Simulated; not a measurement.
# CdCrF6, LDA with spin-orbit coupling: a self-consistent calculation at fixed positions

Program: an electronic-structure code (development build), plane waves with its own PAW datasets. The cell is strained, with displaced atoms. It was generated, and needn't be a real material.

## Input

Lengths are in Å, energies in eV and positions fractional. Keys for the starting density, mixing and convergence are left out.

```yaml
crystal:
  lattice:
    - [2.602214, 4.535386, 0.026611]
    - [-2.627904, 4.550218, 0.008216]
    - [0.025353, -3.010181, 4.772446]
  atoms:
    - { symbol: Cd, position: [0.485772, 0.506123, 0.487896] }
    - { symbol: Cr, position: [0.99632, 0.004836, 0.000697], spin: 3, spin_axis: [0.00449, -0.53348, 0.8458] }
    - { symbol: F, position: [0.222685, 0.628444, 0.786513] }
    - { symbol: F, position: [0.938074, 0.204573, 0.764372] }
    - { symbol: F, position: [0.63897, 0.919801, 0.788943] }
    - { symbol: F, position: [0.787929, 0.378521, 0.239123] }
    - { symbol: F, position: [0.065369, 0.773215, 0.217396] }
    - { symbol: F, position: [0.384504, 0.082602, 0.234835] }
kpoints:
  mp_grid: { grid: [4, 4, 4], shift: [0.5, 0.0, 0.0] }
magnetization:
  noncollinear: true
  spin_orbit: true
scf:
  occupations: { method: methfessel_paxton, width: 0.0195 }
hamiltonian:
  pseudopotentials: { kind: paw_fr }
  xc: lda
basis:
  ecutwfc: 420
```

## Result

- Free energy: -16207.0901 eV per cell, -2025.8863 eV per atom (its zero depends on the PAW datasets)
- Energy extrapolated to zero smearing: -16207.0902 eV per cell
- Valence electrons: 76
- k-points at the start of the run: 64
- Spin: spinor wavefunctions
- Total spin moment of the cell: about (1.6, -1.2, -0.2) μB

Electrons near each atom are the smooth valence density's integral over a sphere (radii in Å: Cd 1.40, Cr 1.40, F 0.96). The spheres may overlap, only waves up to 11 Å⁻¹ are summed, and the values aren't ionic charges. The spin moments are the program's own, under a smooth weight round each atom that overlaps its neighbours', so an atom can show some of a neighbour's spin and they needn't add up to the total.

| Atom | Electrons | Spin moment (x, y, z), μB |
|---|---|---|
| Cd 1 | 18.51 | 0.00, 0.00, 0.00 |
| Cr 2 | 14.35 | 1.44, -1.07, -0.14 |
| F 3 | 6.64 | 0.10, -0.07, -0.01 |
| F 4 | 6.63 | 0.09, -0.07, -0.01 |
| F 5 | 6.65 | 0.11, -0.09, -0.01 |
| F 6 | 6.65 | 0.09, -0.07, -0.01 |
| F 7 | 6.65 | 0.08, -0.06, -0.01 |
| F 8 | 6.64 | 0.06, -0.05, -0.01 |

Long-wave Fourier components of the smooth valence density, as its integral over the cell times exp(-iG·r), in electrons:

| h k l | d, Å | Re | Im |
|---|---|---|---|
| 0 0 1 | 4.784 | 0.74 | -1.54 |
| 0 1 0 | 4.329 | -0.35 | 0.58 |
| 1 0 0 | 4.325 | 0.32 | -0.76 |
| 1 1 -1 | 4.321 | -1.32 | 0.61 |
| 1 1 0 | 3.852 | 27.6 | 1.70 |
| 0 1 -1 | 3.843 | 28.9 | -1.20 |
| 1 0 -1 | 3.808 | 27.5 | -0.49 |
| 1 0 1 | 2.824 | 20.7 | 2.28 |
| 0 1 1 | 2.813 | 20.0 | 2.66 |
| 1 1 -2 | 2.805 | 20.7 | -0.43 |
| 1 2 -1 | 2.627 | 4.94 | -1.62 |
| 1 -1 0 | 2.615 | 7.65 | 2.40 |
| 2 1 -1 | 2.614 | 6.37 | 1.67 |
| 1 1 1 | 2.435 | -6.31 | 1.04 |

This state isn't known to be the ground state.
